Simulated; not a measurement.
# Ag2Zn2, a composed functional: a self-consistent calculation at fixed positions

Program: an electronic-structure code (development build), plane waves with its own PAW datasets. The cell is a crystal's, with a point defect. It was generated, and needn't be a real material.

## Input

Lengths are in Å, energies in eV and positions fractional. Keys for the starting density, mixing and convergence are left out.

```yaml
crystal:
  lattice:
    - [3.345001, -0.028315, -3.141924]
    - [-0.034176, 3.134316, -0.005862]
    - [3.219495, -0.040038, 3.016418]
  atoms:
    - { symbol: Ag, position: [0.985619, 0.522182, 0.506374] }
    - { symbol: Zn, position: [0.505383, 0.5361, 0.012755] }
    - { symbol: Zn, position: [0.995888, 0.034355, 0.000786] }
    - { symbol: Ag, position: [0.510187, 0.00613, 0.494077] }
kpoints:
  mp_grid: { grid: [4, 6, 4], shift: [0.5, 0.5, 0.5] }
magnetization:
  spin_polarized: false
scf:
  occupations: { method: fermi_dirac }
  lower_state_search: "off"
hamiltonian:
  pseudopotentials: { kind: paw }
  xc: { exchange: { pbe: 0.12, rpw86: 0.88 }, correlation: lda }
basis:
  ecutwfc: 420
```

## Result

- Free energy: -22124.2073 eV per cell, -5531.0518 eV per atom (its zero depends on the PAW datasets)
- Energy extrapolated to zero smearing: -22124.1939 eV per cell
- Valence electrons: 62
- k-points at the start of the run: 48
- Spin: not polarised

Electrons near each atom are the smooth valence density's integral over a sphere (radii in Å: Ag 1.40, Zn 1.40). The spheres may overlap, only waves up to 11 Å⁻¹ are summed, and the values aren't ionic charges.

| Atom | Electrons |
|---|---|
| Ag 1 | 18.25 |
| Zn 2 | 11.30 |
| Zn 3 | 11.29 |
| Ag 4 | 18.25 |

Long-wave Fourier components of the smooth valence density, as its integral over the cell times exp(-iG·r), in electrons:

| h k l | d, Å | Re | Im |
|---|---|---|---|
| 1 0 0 | 4.580 | -0.03 | 3.03 |
| 0 0 1 | 4.402 | -11.1 | -0.81 |
| 1 0 1 | 3.280 | 0.07 | 0.16 |
| 0 1 0 | 3.134 | 0.14 | 1.41 |
| 1 0 -1 | 3.077 | 0.05 | -3.12 |
| 1 -1 0 | 2.600 | -7.08 | 1.08 |
| 0 1 -1 | 2.574 | -0.11 | -0.75 |
| 1 1 0 | 2.572 | -7.23 | -1.76 |
| 0 1 1 | 2.532 | 0.00 | -1.32 |
| 1 -1 1 | 2.290 | 33.6 | 4.45 |
| 2 0 0 | 2.290 | 33.7 | 0.40 |
| 1 1 1 | 2.242 | 32.7 | -5.17 |
| 0 0 2 | 2.201 | 32.5 | -1.22 |
| 1 1 -1 | 2.200 | 32.4 | -3.91 |

This state isn't known to be the ground state.
